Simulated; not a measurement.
# Si2Cu4Zn2S8, PBE: a self-consistent calculation at fixed positions

Program: an electronic-structure code (development build), plane waves with its own PAW datasets. The cell is a known structure type with other elements put in, then strained and with its atoms displaced. It was generated, and needn't be a real material.

## Input

Lengths are in Å, energies in eV and positions fractional. Keys for the starting density, mixing and convergence are left out.

```yaml
crystal:
  lattice:
    - [7.670031, -0.153809, 0.056095]
    - [-0.131452, 6.706667, 0.087576]
    - [0.045896, 0.083839, 6.332248]
  atoms:
    - { symbol: Si, position: [0.029725, 0.317632, 0.983146] }
    - { symbol: Si, position: [0.511242, 0.696288, 0.50493] }
    - { symbol: Cu, position: [0.24324, 0.154425, 0.483886], spin: 1.0 }
    - { symbol: Cu, position: [0.222045, 0.838392, 0.989155], spin: 1.0 }
    - { symbol: Cu, position: [0.753615, 0.176869, 0.466299], spin: 1.0 }
    - { symbol: Cu, position: [0.773199, 0.810542, 0.012366], spin: 1.0 }
    - { symbol: Zn, position: [0.983249, 0.671233, 0.517951] }
    - { symbol: Zn, position: [0.488087, 0.345016, 0.005066] }
    - { symbol: S, position: [0.223974, 0.162233, 0.120649] }
    - { symbol: S, position: [0.26511, 0.856842, 0.626368] }
    - { symbol: S, position: [0.749063, 0.158284, 0.138389] }
    - { symbol: S, position: [0.730236, 0.830063, 0.637725] }
    - { symbol: S, position: [0.00301, 0.29803, 0.65435] }
    - { symbol: S, position: [0.495784, 0.705271, 0.152431] }
    - { symbol: S, position: [0.011148, 0.641972, 0.128609] }
    - { symbol: S, position: [0.498329, 0.35428, 0.621834] }
kpoints:
  mp_grid: { grid: [3, 3, 3], shift: [0.5, 0.5, 0.5] }
magnetization:
  spin_polarized: true
scf:
  occupations: { method: fermi_dirac }
hamiltonian:
  pseudopotentials: { kind: paw }
  xc: pbe
basis:
  ecutwfc: 420
```

## Result

- Free energy: -41633.4428 eV per cell, -2602.0902 eV per atom (its zero depends on the PAW datasets)
- Energy extrapolated to zero smearing: -41633.4420 eV per cell
- Valence electrons: 156
- k-points at the start of the run: 14
- Spin: collinear, with every site's spin moment under 0.01 μB

Electrons near each atom are the smooth valence density's integral over a sphere (radii in Å: Si 1.40, Cu 1.40, Zn 1.40, S 1.32). The spheres may overlap, only waves up to 11 Å⁻¹ are summed, and the values aren't ionic charges.

| Atom | Electrons |
|---|---|
| Si 1 | 3.68 |
| Si 2 | 3.57 |
| Cu 3 | 18.68 |
| Cu 4 | 18.66 |
| Cu 5 | 18.65 |
| Cu 6 | 18.53 |
| Zn 7 | 11.05 |
| Zn 8 | 11.08 |
| S 9 | 5.58 |
| S 10 | 5.43 |
| S 11 | 5.41 |
| S 12 | 5.50 |
| S 13 | 5.47 |
| S 14 | 5.36 |
| S 15 | 5.41 |
| S 16 | 5.30 |

Long-wave Fourier components of the smooth valence density, as its integral over the cell times exp(-iG·r), in electrons:

| h k l | d, Å | Re | Im |
|---|---|---|---|
| 1 0 0 | 7.665 | 6.52 | -0.50 |
| 0 1 0 | 6.701 | 22.3 | 1.46 |
| 0 0 1 | 6.330 | 0.50 | -4.47 |
| 1 -1 0 | 5.148 | 5.97 | -18.8 |
| 1 1 0 | 4.948 | 1.08 | 9.17 |
| 1 0 1 | 4.918 | -4.70 | -0.98 |
| 1 0 -1 | 4.844 | -13.1 | -3.53 |
| 0 1 1 | 4.664 | -7.07 | 34.2 |
| 0 1 -1 | 4.541 | 1.63 | 39.5 |
| 1 -1 -1 | 4.014 | 8.07 | -4.79 |
| 1 -1 1 | 3.974 | 13.6 | -2.97 |
| 1 1 1 | 3.956 | 8.68 | 5.61 |
| 1 1 -1 | 3.843 | 4.84 | 6.59 |
| 2 0 0 | 3.832 | -40.4 | -0.86 |

This state isn't known to be the ground state.
